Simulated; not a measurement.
# Li2Gd2S4, r2SCAN +U: a self-consistent calculation at fixed positions

Program: an electronic-structure code (development build), plane waves with its own PAW datasets. The cell is a known structure type with other elements put in, at an estimated volume. It was generated, and needn't be a real material.

## Input

Lengths are in Å, energies in eV and positions fractional. Keys for the starting density, mixing and convergence are left out.

```yaml
crystal:
  lattice:
    - [3.89715195, 0.0, 0.0]
    - [-1.94857597, 3.37503704, 0.0]
    - [-3.89715195, 2.25001798, 12.89436937]
  atoms:
    - { symbol: Li, position: [0.0, 0.0, 0.0], spin: 0.0 }
    - { symbol: Li, position: [0.0, 0.0, 0.5], spin: 0.0 }
    - { symbol: Gd, position: [0.5, 0.5, 0.25], spin: 7.0 }
    - { symbol: Gd, position: [0.5, 0.5, 0.75], spin: -7.0 }
    - { symbol: S, position: [0.24472, 0.75528, 0.36708], spin: 0.0 }
    - { symbol: S, position: [0.24472, 0.75528, 0.86708], spin: 0.0 }
    - { symbol: S, position: [0.75528, 0.24472, 0.13292], spin: 0.0 }
    - { symbol: S, position: [0.75528, 0.24472, 0.63292], spin: 0.0 }
kpoints:
  mp_grid: { grid: [5, 5, 2], shift: [0.5, 0.5, 0.5] }
magnetization:
  spin_polarized: true
scf:
  occupations: { method: fermi_dirac }
hamiltonian:
  pseudopotentials: { kind: paw }
  xc: r2scan
  hubbard:
    projectors: all-electron-ortho-atomic
    sites: [{ species: Gd, l: f, u_eff: 4.78 }]
basis:
  ecutwfc: 500
```

## Result

- Free energy: -22742.0223 eV per cell, -2842.7528 eV per atom (its zero depends on the PAW datasets)
- Energy extrapolated to zero smearing: -22742.0223 eV per cell
- Valence electrons: 66
- k-points at the start of the run: 15
- Spin: collinear
- Total spin moment of the cell: about 0.0 μB

Electrons near each atom are the smooth valence density's integral over a sphere (radii in Å: Li 1.40, Gd 1.40, S 1.32). The spheres may overlap, only waves up to 11 Å⁻¹ are summed, and the values aren't ionic charges. The spin moments are the program's own, from other spheres that don't overlap.

| Atom | Electrons | Spin moment, μB |
|---|---|---|
| Li 1 | 2.39 | 0.00 |
| Li 2 | 2.39 | 0.00 |
| Gd 3 | 15.72 | 6.99 |
| Gd 4 | 15.72 | -6.99 |
| S 5 | 5.46 | -0.04 |
| S 6 | 5.46 | 0.04 |
| S 7 | 5.46 | -0.04 |
| S 8 | 5.46 | 0.04 |

Long-wave Fourier components of the smooth valence density, as its integral over the cell times exp(-iG·r), in electrons:

| h k l | d, Å | Re | Im |
|---|---|---|---|
| 0 0 2 | 6.447 | -27.9 | 0.00 |
| 1 0 0 | 3.325 | -18.2 | 0.00 |
| 1 -1 -2 | 3.325 | -18.2 | 0.00 |
| 0 1 0 | 3.325 | -18.2 | 0.00 |
| 0 0 4 | 3.224 | 13.9 | 0.00 |
| 1 0 -2 | 3.187 | 13.6 | 0.00 |
| 1 -1 0 | 3.187 | 13.6 | 0.00 |
| 0 1 2 | 3.187 | 13.6 | 0.00 |
| 1 0 2 | 2.768 | 31.9 | 0.00 |
| 0 1 -2 | 2.768 | 31.9 | 0.00 |
| 1 -1 -4 | 2.768 | 31.9 | 0.00 |
| 1 -1 2 | 2.543 | -13.0 | 0.00 |
| 0 1 4 | 2.543 | -13.0 | 0.00 |
| 1 0 -4 | 2.543 | -13.0 | 0.00 |

This state isn't known to be the ground state.
